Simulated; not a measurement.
# Fe2P2O6, a composed functional +U: a self-consistent calculation at fixed positions

Program: an electronic-structure code (development build), plane waves with its own PAW datasets. The cell is a known structure type with other elements put in, at an estimated volume. It was generated, and needn't be a real material.

## Input

Lengths are in Å, energies in eV and positions fractional. Keys for the starting density, mixing and convergence are left out.

```yaml
crystal:
  lattice:
    - [4.71370326, 0.0, 0.0]
    - [-2.35685163, 4.08218876, 0.0]
    - [0.0, -2.72145581, 4.52123725]
  atoms:
    - { symbol: Fe, position: [0.0, 0.0, 0.0] }
    - { symbol: Fe, position: [0.5, 0.0, 0.5] }
    - { symbol: P, position: [0.25, 0.5, 0.75] }
    - { symbol: P, position: [0.75, 0.5, 0.25] }
    - { symbol: O, position: [0.5401, 0.5, 0.75] }
    - { symbol: O, position: [0.25, 0.7901, 0.75] }
    - { symbol: O, position: [0.9599, 0.2099, 0.75] }
    - { symbol: O, position: [0.4599, 0.5, 0.25] }
    - { symbol: O, position: [0.75, 0.2099, 0.25] }
    - { symbol: O, position: [0.0401, 0.7901, 0.25] }
kpoints:
  mp_grid: { grid: [5, 5, 4], shift: [0.0, 0.0, 0.5] }
magnetization:
  spin_polarized: false
scf:
  occupations: { method: fermi_dirac }
  lower_state_search: "off"
hamiltonian:
  pseudopotentials: { kind: paw }
  xc: { exchange: { rpw86: 0.32, b88: 0.68 }, correlation: pbe }
  hubbard:
    projectors: all-electron-ortho-atomic
    sites: [{ species: Fe, l: d, u_eff: 2.99 }]
basis:
  ecutwfc: 420
```

## Result

- Free energy: -13916.2018 eV per cell, -1391.6202 eV per atom (its zero depends on the PAW datasets)
- Energy extrapolated to zero smearing: -13916.0822 eV per cell
- Valence electrons: 78
- k-points at the start of the run: 30
- Spin: not polarised

Electrons near each atom are the smooth valence density's integral over a sphere (radii in Å: Fe 1.40, P 1.39, O 0.95). The spheres may overlap, only waves up to 11 Å⁻¹ are summed, and the values aren't ionic charges.

| Atom | Electrons |
|---|---|
| Fe 1 | 16.21 |
| Fe 2 | 16.21 |
| P 3 | 11.39 |
| P 4 | 11.39 |
| O 5 | 6.15 |
| O 6 | 6.15 |
| O 7 | 6.15 |
| O 8 | 6.15 |
| O 9 | 6.15 |
| O 10 | 6.15 |

Eigenvalues of the Hubbard occupation matrices (for one spin):

- Fe 1 3d: 0.24 0.24 0.97 0.98 0.98
- Fe 2 3d: 0.24 0.24 0.97 0.98 0.98

Long-wave Fourier components of the smooth valence density, as its integral over the cell times exp(-iG·r), in electrons:

| h k l | d, Å | Re | Im |
|---|---|---|---|
| 0 1 0 | 3.498 | 15.6 | 0.00 |
| 1 0 -1 | 3.498 | 15.6 | 0.00 |
| 1 -1 1 | 3.498 | 15.6 | 0.00 |
| 0 1 -2 | 2.608 | 27.6 | 0.00 |
| 1 0 1 | 2.608 | 27.6 | 0.00 |
| 1 -1 -1 | 2.608 | 27.6 | 0.00 |
| 1 1 -1 | 2.357 | 11.1 | 0.00 |
| 1 -2 1 | 2.357 | 11.1 | 0.00 |
| 2 -1 0 | 2.357 | 11.1 | 0.00 |
| 0 0 2 | 2.261 | -3.98 | 0.00 |
| 1 1 0 | 2.090 | 15.7 | 0.00 |
| 1 1 -2 | 2.090 | -15.7 | 0.00 |
| 1 -2 0 | 2.090 | -15.7 | 0.00 |
| 1 -2 2 | 2.090 | 15.7 | 0.00 |

This state isn't known to be the ground state.
